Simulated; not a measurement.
# IrY, r2SCAN: a self-consistent calculation at fixed positions

Program: an electronic-structure code (development build), plane waves with its own PAW datasets. The cell is a known structure type with other elements put in, at an estimated volume. It was generated, and needn't be a real material.

## Input

Lengths are in Å, energies in eV and positions fractional. Keys for the starting density, mixing and convergence are left out.

```yaml
crystal:
  lattice:
    - [0.0, 2.799578, 2.799578]
    - [2.799578, 0.0, 2.799578]
    - [2.799578, 2.799578, 0.0]
  atoms:
    - { symbol: Ir, position: [0.0, 0.0, 0.0] }
    - { symbol: "Y", position: [0.5, 0.5, 0.5] }
kpoints:
  mp_grid: { grid: [6, 6, 6], shift: [0.0, 0.0, 0.0] }
magnetization:
  spin_polarized: false
scf:
  occupations: { method: fermi_dirac }
  lower_state_search: "off"
hamiltonian:
  pseudopotentials: { kind: paw }
  xc: r2scan
basis:
  ecutwfc: 500
```

## Result

- Free energy: -15809.3372 eV per cell, -7904.6686 eV per atom (its zero depends on the PAW datasets)
- Energy extrapolated to zero smearing: -15809.3316 eV per cell
- Valence electrons: 28
- k-points at the start of the run: 16
- Spin: not polarised

Electrons near each atom are the smooth valence density's integral over a sphere (radii in Å: Ir 1.40, Y 1.40). The spheres may overlap, only waves up to 11 Å⁻¹ are summed, and the values aren't ionic charges.

| Atom | Electrons |
|---|---|
| Ir 1 | 16.16 |
| Y 2 | 9.05 |

Long-wave Fourier components of the smooth valence density, as the integral over the cell of the density times exp(-iG·r), in electrons:

| h k l | d, Å | Re | Im |
|---|---|---|---|
| 0 1 0 | 3.233 | 5.10 | 0.00 |
| 1 0 0 | 3.233 | 5.10 | 0.00 |
| 1 1 1 | 3.233 | 5.10 | 0.00 |
| 0 0 1 | 3.233 | 5.10 | 0.00 |
| 0 1 1 | 2.800 | 14.2 | 0.00 |
| 1 0 1 | 2.800 | 14.2 | 0.00 |
| 1 1 0 | 2.800 | 14.2 | 0.00 |
| 0 1 -1 | 1.980 | 8.39 | 0.00 |
| 1 0 -1 | 1.980 | 8.39 | 0.00 |
| 1 1 2 | 1.980 | 8.39 | 0.00 |
| 1 2 1 | 1.980 | 8.39 | 0.00 |
| 1 -1 0 | 1.980 | 8.39 | 0.00 |
| 2 1 1 | 1.980 | 8.39 | 0.00 |
| 0 1 2 | 1.688 | 2.07 | 0.00 |

This state isn't known to be the ground state.
